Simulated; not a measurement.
# Se2ErRb, PBE +U: a self-consistent calculation at fixed positions

Program: an electronic-structure code (development build), plane waves with its own PAW datasets. The cell is a known structure type with other elements put in, then strained and with its atoms displaced. It was generated, and needn't be a real material.

## Input

Lengths are in Å, energies in eV and positions fractional. Keys for the starting density, mixing and convergence are left out.

```yaml
crystal:
  lattice:
    - [2.082776, 3.626619, -0.062003]
    - [-2.19541, 3.691649, -0.08679]
    - [0.083195, -2.597636, 7.794779]
  atoms:
    - { symbol: Se, position: [0.217833, 0.241991, 0.697327] }
    - { symbol: Se, position: [0.720014, 0.713699, 0.27433] }
    - { symbol: Er, position: [0.418227, 0.563972, 0.49169] }
    - { symbol: Rb, position: [0.982856, 0.009584, 0.998591] }
kpoints:
  mp_grid: { grid: [5, 5, 3], shift: [0.0, 0.0, 0.0] }
magnetization:
  spin_polarized: true
scf:
  occupations: { method: fermi_dirac }
hamiltonian:
  pseudopotentials: { kind: paw }
  xc: pbe
  hubbard:
    projectors: all-electron-ortho-atomic
    sites: [{ species: Er, l: f, u_eff: 6.28 }]
basis:
  ecutwfc: 420
```

## Result

- Free energy: -26298.5101 eV per cell, -6574.6275 eV per atom (its zero depends on the PAW datasets)
- Energy extrapolated to zero smearing: -26298.5100 eV per cell
- Valence electrons: 63
- k-points at the start of the run: 38
- Spin: collinear
- Total spin moment of the cell: about 3.0 μB

Electrons near each atom are the smooth valence density's integral over a sphere (radii in Å: Se 1.40, Er 1.40, Rb 1.40). The spheres may overlap, only waves up to 11 Å⁻¹ are summed, and the values aren't ionic charges. The spin moments are the program's own, from other spheres that don't overlap.

| Atom | Electrons | Spin moment, μB |
|---|---|---|
| Se 1 | 15.10 | -0.01 |
| Se 2 | 15.11 | -0.01 |
| Er 3 | 19.69 | 2.99 |
| Rb 4 | 7.50 | 0.00 |

Eigenvalues of the Hubbard occupation matrices (spin up; spin down):

- Er 3 4f: 1.00 1.00 1.00 1.00 1.00 1.00 1.00; 0.00 0.01 0.02 1.00 1.00 1.00 1.00

Long-wave Fourier components of the smooth valence density, as its integral over the cell times exp(-iG·r), in electrons:

| h k l | d, Å | Re | Im |
|---|---|---|---|
| 0 0 1 | 7.740 | -19.6 | -1.63 |
| 0 0 2 | 3.870 | -0.23 | -2.15 |
| 0 1 0 | 3.676 | -11.7 | 5.67 |
| 1 1 -1 | 3.634 | -3.15 | 1.15 |
| 1 0 0 | 3.594 | -8.55 | -7.21 |
| 0 1 -1 | 3.592 | -3.67 | -8.51 |
| 1 0 -1 | 3.487 | -4.26 | 5.00 |
| 1 1 0 | 3.447 | -2.09 | -5.85 |
| 1 1 -2 | 3.151 | 38.0 | 3.22 |
| 0 1 1 | 3.102 | 39.6 | -0.20 |
| 1 0 1 | 3.071 | 37.2 | 14.3 |
| 0 1 -2 | 2.957 | 3.43 | 6.15 |
| 1 0 -2 | 2.882 | 0.93 | -5.08 |
| 1 1 1 | 2.817 | -6.66 | -0.61 |

This state isn't known to be the ground state. An open f shell has many self-consistent states, and a run often ends in a higher one.
